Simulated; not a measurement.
# O12Ba4Fe4, PBE +U: a self-consistent calculation at fixed positions

Program: an electronic-structure code (development build), plane waves with its own PAW datasets. The cell is a known structure type with other elements put in, at an estimated volume. It was generated, and needn't be a real material.

## Input

Lengths are in Å, energies in eV and positions fractional. Keys for the starting density, mixing and convergence are left out.

```yaml
crystal:
  lattice:
    - [2.78556424, 4.82473566, 4.80372716]
    - [-2.78556424, 4.82473566, 0.0]
    - [2.78556424, 4.82473566, -4.80372716]
  atoms:
    - { symbol: O, position: [0.041665, 0.83333, 0.791665] }
    - { symbol: O, position: [0.541665, 0.83333, 0.291665] }
    - { symbol: O, position: [0.458335, 0.66666, 0.708335] }
    - { symbol: O, position: [0.958335, 0.66666, 0.208335] }
    - { symbol: O, position: [0.29167, 0.83333, 0.04167] }
    - { symbol: O, position: [0.79167, 0.83333, 0.54167] }
    - { symbol: O, position: [0.458335, 0.16667, 0.708335] }
    - { symbol: O, position: [0.958335, 0.16667, 0.208335] }
    - { symbol: O, position: [0.041665, 0.33334, 0.791665] }
    - { symbol: O, position: [0.541665, 0.33334, 0.291665] }
    - { symbol: O, position: [0.20833, 0.16667, 0.45833] }
    - { symbol: O, position: [0.70833, 0.16667, 0.95833] }
    - { symbol: Ba, position: [0.29165, 0.3334, 0.04165] }
    - { symbol: Ba, position: [0.79165, 0.3334, 0.54165] }
    - { symbol: Ba, position: [0.2083, 0.6667, 0.4583] }
    - { symbol: Ba, position: [0.7083, 0.6667, 0.9583] }
    - { symbol: Fe, position: [0.0, 0.0, 0.0], spin: 4.0 }
    - { symbol: Fe, position: [0.5, 0.0, 0.5], spin: 4.0 }
    - { symbol: Fe, position: [0.25, 0.0, 0.75], spin: 4.0 }
    - { symbol: Fe, position: [0.75, 0.0, 0.25], spin: -4.0 }
kpoints:
  mp_grid: { grid: [3, 4, 3], shift: [0.5, 0.0, 0.5] }
magnetization:
  spin_polarized: true
scf:
  occupations: { method: fermi_dirac }
hamiltonian:
  pseudopotentials: { kind: paw }
  xc: pbe
  hubbard:
    projectors: all-electron-ortho-atomic
    sites: [{ species: Fe, l: d, u: 7.45, j: 0.54 }]
basis:
  ecutwfc: 420
```

## Result

- Free energy: -48520.1193 eV per cell, -2426.0060 eV per atom (its zero depends on the PAW datasets)
- Energy extrapolated to zero smearing: -48519.9573 eV per cell
- Valence electrons: 176
- k-points at the start of the run: 19
- Spin: collinear
- Total spin moment of the cell: about 5.9 μB

Electrons near each atom are the smooth valence density's integral over a sphere (radii in Å: O 0.95, Ba 1.40, Fe 1.40). The spheres may overlap, only waves up to 11 Å⁻¹ are summed, and the values aren't ionic charges. The spin moments are the program's own, from other spheres that don't overlap.

| Atom | Electrons | Spin moment, μB |
|---|---|---|
| O 1 | 5.61 | -0.15 |
| O 2 | 5.62 | -0.03 |
| O 3 | 5.61 | -0.15 |
| O 4 | 5.62 | -0.03 |
| O 5 | 5.61 | -0.14 |
| O 6 | 5.62 | -0.04 |
| O 7 | 5.61 | -0.15 |
| O 8 | 5.62 | -0.03 |
| O 9 | 5.61 | -0.15 |
| O 10 | 5.62 | -0.03 |
| O 11 | 5.61 | -0.14 |
| O 12 | 5.62 | -0.04 |
| Ba 13 | 7.42 | 0.00 |
| Ba 14 | 7.42 | 0.00 |
| Ba 15 | 7.42 | 0.00 |
| Ba 16 | 7.42 | 0.00 |
| Fe 17 | 16.18 | 3.64 |
| Fe 18 | 16.18 | 3.64 |
| Fe 19 | 16.31 | 2.75 |
| Fe 20 | 16.19 | -3.65 |

Long-wave Fourier components of the smooth valence density, as its integral over the cell times exp(-iG·r), in electrons:

| h k l | d, Å | Re | Im |
|---|---|---|---|
| 0 0 1 | 6.808 | 0.00 | 0.03 |
| 1 0 0 | 6.808 | 0.00 | -0.04 |
| 0 1 0 | 4.825 | 52.4 | 0.00 |
| 1 0 1 | 4.825 | 52.4 | 0.00 |
| 1 1 1 | 4.825 | 52.4 | 0.00 |
| 0 1 1 | 4.819 | 0.00 | 0.06 |
| 1 1 0 | 4.819 | 0.00 | -0.06 |
| 1 0 -1 | 4.804 | -0.08 | 0.00 |
| 0 1 -1 | 3.410 | 0.00 | -0.12 |
| 1 -1 0 | 3.410 | 0.00 | -0.08 |
| 1 1 2 | 3.410 | 0.00 | 0.12 |
| 2 1 1 | 3.410 | 0.00 | -0.08 |
| 0 0 2 | 3.404 | -1.98 | 0.00 |
| 1 1 -1 | 3.404 | 1.81 | 0.00 |

This state isn't known to be the ground state.
